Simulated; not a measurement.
# Cr3AlB4, PBE: a self-consistent calculation at fixed positions

Program: an electronic-structure code (development build), plane waves with its own PAW datasets. The cell matches entry 4343328 of the Crystallography Open Database, at 1.037 times its volume per atom.

## Input

Lengths are in Å, energies in eV and positions fractional. Keys for the starting density, mixing and convergence are left out.

```yaml
crystal:
  lattice:
    - [2.991204, 0.0, 0.0]
    - [0.0, 3.013671, 0.0]
    - [0.0, 0.0, 8.150919]
  atoms:
    - { symbol: Cr, position: [0.5, 0.0, 0.0] }
    - { symbol: Cr, position: [0.0, 0.0, 0.29923] }
    - { symbol: Cr, position: [0.0, 0.0, 0.70077] }
    - { symbol: Al, position: [0.5, 0.5, 0.5] }
    - { symbol: B, position: [0.0, 0.5, 0.1077] }
    - { symbol: B, position: [0.0, 0.5, 0.8923] }
    - { symbol: B, position: [0.5, 0.5, 0.2214] }
    - { symbol: B, position: [0.5, 0.5, 0.7786] }
kpoints:
  mp_grid: { grid: [6, 6, 3], shift: [0.0, 0.5, 0.0] }
magnetization:
  spin_polarized: false
scf:
  occupations: { method: fermi_dirac }
  lower_state_search: "off"
hamiltonian:
  pseudopotentials: { kind: paw }
  xc: pbe
basis:
  ecutwfc: 420
```

## Result

- Free energy: -11297.8717 eV per cell, -1412.2340 eV per atom (its zero depends on the PAW datasets)
- Energy extrapolated to zero smearing: -11297.7975 eV per cell
- Valence electrons: 57
- k-points at the start of the run: 24
- Spin: not polarised

Electrons near each atom are the smooth valence density's integral over a sphere (radii in Å: Cr 1.40, Al 1.40, B 1.15). The spheres may overlap, only waves up to 11 Å⁻¹ are summed, and the values aren't ionic charges.

| Atom | Electrons |
|---|---|
| Cr 1 | 13.98 |
| Cr 2 | 13.99 |
| Cr 3 | 13.99 |
| Al 4 | 2.48 |
| B 5 | 3.50 |
| B 6 | 3.50 |
| B 7 | 3.34 |
| B 8 | 3.34 |

Long-wave Fourier components of the smooth valence density, as its integral over the cell times exp(-iG·r), in electrons:

| h k l | d, Å | Re | Im |
|---|---|---|---|
| 0 0 1 | 8.151 | 7.85 | 0.00 |
| 0 0 2 | 4.075 | -8.67 | 0.00 |
| 0 1 0 | 3.014 | 22.2 | 0.00 |
| 1 0 0 | 2.991 | 8.93 | 0.00 |
| 0 1 1 | 2.827 | 1.48 | 0.00 |
| 0 1 -1 | 2.827 | 1.48 | 0.00 |
| 1 0 1 | 2.808 | -12.5 | 0.00 |
| 1 0 -1 | 2.808 | -12.5 | 0.00 |
| 0 0 3 | 2.717 | 20.1 | 0.00 |
| 0 1 2 | 2.423 | -3.75 | 0.00 |
| 0 1 -2 | 2.423 | -3.75 | 0.00 |
| 1 0 2 | 2.411 | -18.8 | 0.00 |
| 1 0 -2 | 2.411 | -18.8 | 0.00 |
| 1 1 0 | 2.123 | 6.85 | 0.00 |

This state isn't known to be the ground state.
